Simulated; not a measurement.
# SnPrPt, PBE: a self-consistent calculation at fixed positions

Program: an electronic-structure code (development build), plane waves with its own PAW datasets. The cell is disordered. It was generated, and needn't be a real material.

## Input

Lengths are in Å, energies in eV and positions fractional. Keys for the starting density, mixing and convergence are left out.

```yaml
crystal:
  lattice:
    - [4.133954, 0.241833, 0.329963]
    - [-0.836764, 4.32443, 0.952458]
    - [-0.247831, -0.158909, 4.686936]
  atoms:
    - { symbol: Sn, position: [0.871418, 0.352056, 0.275415] }
    - { symbol: Pr, position: [0.322972, 0.188534, 0.799484] }
    - { symbol: Pt, position: [0.509226, 0.791001, 0.362481] }
kpoints:
  mp_grid: { grid: [5, 4, 4], shift: [0.5, 0.5, 0.5] }
magnetization:
  spin_polarized: false
scf:
  occupations: { method: fermi_dirac }
  lower_state_search: "off"
hamiltonian:
  pseudopotentials: { kind: paw }
  xc: pbe
basis:
  ecutwfc: 420
```

## Result

- Free energy: -25482.6742 eV per cell, -8494.2247 eV per atom (its zero depends on the PAW datasets)
- Energy extrapolated to zero smearing: -25482.4394 eV per cell
- Valence electrons: 45
- k-points at the start of the run: 40
- Spin: not polarised

Electrons near each atom are the smooth valence density's integral over a sphere (radii in Å: Sn 1.40, Pr 1.40, Pt 1.40). The spheres may overlap, only waves up to 11 Å⁻¹ are summed, and the values aren't ionic charges.

| Atom | Electrons |
|---|---|
| Sn 1 | 12.33 |
| Pr 2 | 10.40 |
| Pt 3 | 16.90 |

Long-wave Fourier components of the smooth valence density, as its integral over the cell times exp(-iG·r), in electrons:

| h k l | d, Å | Re | Im |
|---|---|---|---|
| 0 0 1 | 4.607 | -8.50 | -13.4 |
| 0 1 0 | 4.394 | 0.40 | -2.62 |
| 1 0 0 | 4.123 | -10.1 | 1.06 |
| 0 1 1 | 3.538 | 7.45 | -3.14 |
| 1 -1 0 | 3.203 | -6.81 | 7.77 |
| 1 0 1 | 3.147 | 17.2 | -2.68 |
| 1 0 -1 | 3.003 | -5.57 | -3.20 |
| 0 1 -1 | 2.912 | -6.63 | -11.6 |
| 1 1 0 | 2.843 | -7.16 | -17.1 |
| 1 -1 -1 | 2.768 | -8.44 | -19.6 |
| 1 1 1 | 2.609 | -13.7 | 3.65 |
| 1 -1 1 | 2.511 | 13.5 | 3.92 |
| 0 0 2 | 2.304 | -9.88 | 11.7 |
| 1 1 -1 | 2.266 | 12.1 | 8.20 |

This state isn't known to be the ground state.
